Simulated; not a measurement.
# Mg2Gd2, PBE: a self-consistent calculation at fixed positions

Program: an electronic-structure code (development build), plane waves with its own PAW datasets. The cell matches entry 1522527 of the Crystallography Open Database, at 0.992 times its volume per atom.

## Input

Lengths are in Å, energies in eV and positions fractional. Keys for the starting density, mixing and convergence are left out.

```yaml
crystal:
  lattice:
    - [3.81312694, 0.0, 0.0]
    - [0.0, 7.62625389, 0.0]
    - [0.0, 0.0, 3.81312694]
  atoms:
    - { symbol: Mg, position: [0.5, 0.25, 0.5] }
    - { symbol: Mg, position: [0.5, 0.75, 0.5] }
    - { symbol: Gd, position: [0.0, 0.0, 0.0], spin: 7.0 }
    - { symbol: Gd, position: [0.0, 0.5, 0.0], spin: -7.0 }
kpoints:
  mp_grid: { grid: [5, 3, 5], shift: [0.0, 0.5, 0.0] }
magnetization:
  spin_polarized: true
scf:
  occupations: { method: cold, width: 0.0197 }
hamiltonian:
  pseudopotentials: { kind: paw }
  xc: pbe
basis:
  ecutwfc: 420
```

## Result

- Free energy: -22512.4555 eV per cell, -5628.1139 eV per atom (its zero depends on the PAW datasets)
- Energy extrapolated to zero smearing: -22512.4554 eV per cell
- Valence electrons: 56
- k-points at the start of the run: 12
- Spin: collinear
- Total spin moment of the cell: about 0.0 μB

Electrons near each atom are the smooth valence density's integral over a sphere (radii in Å: Mg 1.40, Gd 1.40). The spheres may overlap, only waves up to 11 Å⁻¹ are summed, and the values aren't ionic charges. The spin moments are the program's own, from other spheres that don't overlap.

| Atom | Electrons | Spin moment, μB |
|---|---|---|
| Mg 1 | 8.95 | 0.00 |
| Mg 2 | 8.95 | 0.00 |
| Gd 3 | 15.70 | 7.18 |
| Gd 4 | 15.70 | -7.17 |

Long-wave Fourier components of the smooth valence density, as its integral over the cell times exp(-iG·r), in electrons:

| h k l | d, Å | Re | Im |
|---|---|---|---|
| 0 2 0 | 3.813 | 9.05 | 0.00 |
| 0 0 1 | 3.813 | 9.03 | 0.00 |
| 1 0 0 | 3.813 | 9.03 | 0.00 |
| 0 2 1 | 2.696 | 32.2 | 0.00 |
| 0 2 -1 | 2.696 | 32.2 | 0.00 |
| 1 2 0 | 2.696 | 32.2 | 0.00 |
| 1 -2 0 | 2.696 | 32.2 | 0.00 |
| 1 0 1 | 2.696 | 32.2 | 0.00 |
| 1 0 -1 | 2.696 | 32.2 | 0.00 |
| 1 2 1 | 2.201 | 2.98 | 0.00 |
| 1 2 -1 | 2.201 | 2.98 | 0.00 |
| 1 -2 1 | 2.201 | 2.98 | 0.00 |
| 1 -2 -1 | 2.201 | 2.98 | 0.00 |
| 0 4 0 | 1.907 | 23.4 | 0.00 |

This state isn't known to be the ground state.
